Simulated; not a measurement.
# Co2LuSi2, PBE: a self-consistent calculation at fixed positions

Program: an electronic-structure code (development build), plane waves with its own PAW datasets. The cell is a known structure type with other elements put in, then strained and with its atoms displaced. It was generated, and needn't be a real material.

## Input

Lengths are in Å, energies in eV and positions fractional. Keys for the starting density, mixing and convergence are left out.

```yaml
crystal:
  lattice:
    - [0.006112, 3.958221, -0.008181]
    - [3.964695, 0.006112, 0.005166]
    - [1.979401, 1.991673, -4.615742]
  atoms:
    - { symbol: Co, position: [0.775779, 0.236728, 0.48703] }
    - { symbol: Co, position: [0.244962, 0.739659, 0.503891] }
    - { symbol: Lu, position: [0.996629, 0.997137, 0.993406] }
    - { symbol: Si, position: [0.372593, 0.369973, 0.257966] }
    - { symbol: Si, position: [0.616144, 0.618664, 0.752219] }
kpoints:
  mp_grid: { grid: [5, 5, 4], shift: [0.5, 0.0, 0.5] }
magnetization:
  spin_polarized: false
scf:
  occupations: { method: fermi_dirac }
  lower_state_search: "off"
hamiltonian:
  pseudopotentials: { kind: paw }
  xc: pbe
basis:
  ecutwfc: 420
```

## Result

- Free energy: -26260.1856 eV per cell, -5252.0371 eV per atom (its zero depends on the PAW datasets)
- Energy extrapolated to zero smearing: -26260.1276 eV per cell
- Valence electrons: 67
- k-points at the start of the run: 50
- Spin: not polarised

Electrons near each atom are the smooth valence density's integral over a sphere (radii in Å: Co 1.39, Lu 1.40, Si 1.40). The spheres may overlap, only waves up to 11 Å⁻¹ are summed, and the values aren't ionic charges.

| Atom | Electrons |
|---|---|
| Co 1 | 17.14 |
| Co 2 | 17.14 |
| Lu 3 | 22.92 |
| Si 4 | 3.99 |
| Si 5 | 3.87 |

Long-wave Fourier components of the smooth valence density, as its integral over the cell times exp(-iG·r), in electrons:

| h k l | d, Å | Re | Im |
|---|---|---|---|
| 0 0 1 | 4.614 | -8.93 | 0.01 |
| 0 1 0 | 3.646 | 16.8 | 0.27 |
| 1 0 1 | 3.643 | 15.4 | 1.23 |
| 0 1 1 | 3.639 | 14.9 | 0.95 |
| 1 0 0 | 3.632 | 19.2 | 0.14 |
| 1 1 1 | 2.805 | -6.18 | 0.48 |
| 1 -1 0 | 2.797 | -5.79 | 3.45 |
| 1 0 2 | 2.434 | 15.3 | 1.54 |
| 0 1 -1 | 2.433 | 16.6 | -0.27 |
| 0 1 2 | 2.427 | 18.0 | 1.81 |
| 1 0 -1 | 2.424 | 12.2 | 0.07 |
| 1 1 2 | 2.398 | 36.5 | 3.24 |
| 1 -1 1 | 2.397 | 36.5 | -1.80 |
| 1 1 0 | 2.396 | 36.6 | 0.77 |

This state isn't known to be the ground state.
